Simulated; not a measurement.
# SmBPd3, PBE: a self-consistent calculation at fixed positions

Program: an electronic-structure code (development build), plane waves with its own PAW datasets. The cell is strained, with displaced atoms. It was generated, and needn't be a real material.

## Input

Lengths are in Å, energies in eV and positions fractional. Keys for the starting density, mixing and convergence are left out.

```yaml
crystal:
  lattice:
    - [4.177565, 0.005461, -0.002485]
    - [0.005461, 4.18204, -0.002217]
    - [-0.002485, -0.002217, 4.150171]
  atoms:
    - { symbol: Sm, position: [0.992044, 0.006453, 0.987567] }
    - { symbol: B, position: [0.496481, 0.4949, 0.511533] }
    - { symbol: Pd, position: [0.995779, 0.541158, 0.508311] }
    - { symbol: Pd, position: [0.507179, 0.994111, 0.504126] }
    - { symbol: Pd, position: [0.479102, 0.511034, 0.976217] }
kpoints:
  mp_grid: { grid: [4, 4, 4], shift: [0.5, 0.5, 0.5] }
magnetization:
  spin_polarized: true
scf:
  occupations: { method: fermi_dirac }
hamiltonian:
  pseudopotentials: { kind: paw }
  xc: pbe
basis:
  ecutwfc: 420
```

## Result

- Free energy: -29320.7255 eV per cell, -5864.1451 eV per atom (its zero depends on the PAW datasets)
- Energy extrapolated to zero smearing: -29320.5786 eV per cell
- Valence electrons: 73
- k-points at the start of the run: 32
- Spin: collinear
- Total spin moment of the cell: about 5.7 μB

Electrons near each atom are the smooth valence density's integral over a sphere (radii in Å: Sm 1.40, B 1.15, Pd 1.40). The spheres may overlap, only waves up to 11 Å⁻¹ are summed, and the values aren't ionic charges. The spin moments are the program's own, from other spheres that don't overlap.

| Atom | Electrons | Spin moment, μB |
|---|---|---|
| Sm 1 | 13.93 | 5.44 |
| B 2 | 3.45 | 0.01 |
| Pd 3 | 17.66 | 0.00 |
| Pd 4 | 17.66 | 0.00 |
| Pd 5 | 17.70 | 0.00 |

Long-wave Fourier components of the smooth valence density, as its integral over the cell times exp(-iG·r), in electrons:

| h k l | d, Å | Re | Im |
|---|---|---|---|
| 0 1 0 | 4.182 | -4.42 | 4.64 |
| 1 0 0 | 4.178 | -4.79 | -0.32 |
| 0 0 1 | 4.150 | -5.08 | 4.27 |
| 1 1 0 | 2.959 | -1.30 | 3.63 |
| 1 -1 0 | 2.952 | -1.35 | 0.75 |
| 0 1 -1 | 2.947 | -1.59 | -1.43 |
| 1 0 -1 | 2.946 | -1.56 | -1.02 |
| 0 1 1 | 2.944 | -2.10 | -4.30 |
| 1 0 1 | 2.942 | -1.23 | -2.69 |
| 1 1 -1 | 2.411 | 34.1 | -2.95 |
| 1 1 1 | 2.408 | 33.6 | -0.35 |
| 1 -1 -1 | 2.405 | 33.6 | 3.07 |
| 1 -1 1 | 2.405 | 33.2 | 5.63 |
| 0 2 0 | 2.091 | 28.6 | -4.80 |

This state isn't known to be the ground state. An open f shell has many self-consistent states, and a run often ends in a higher one.
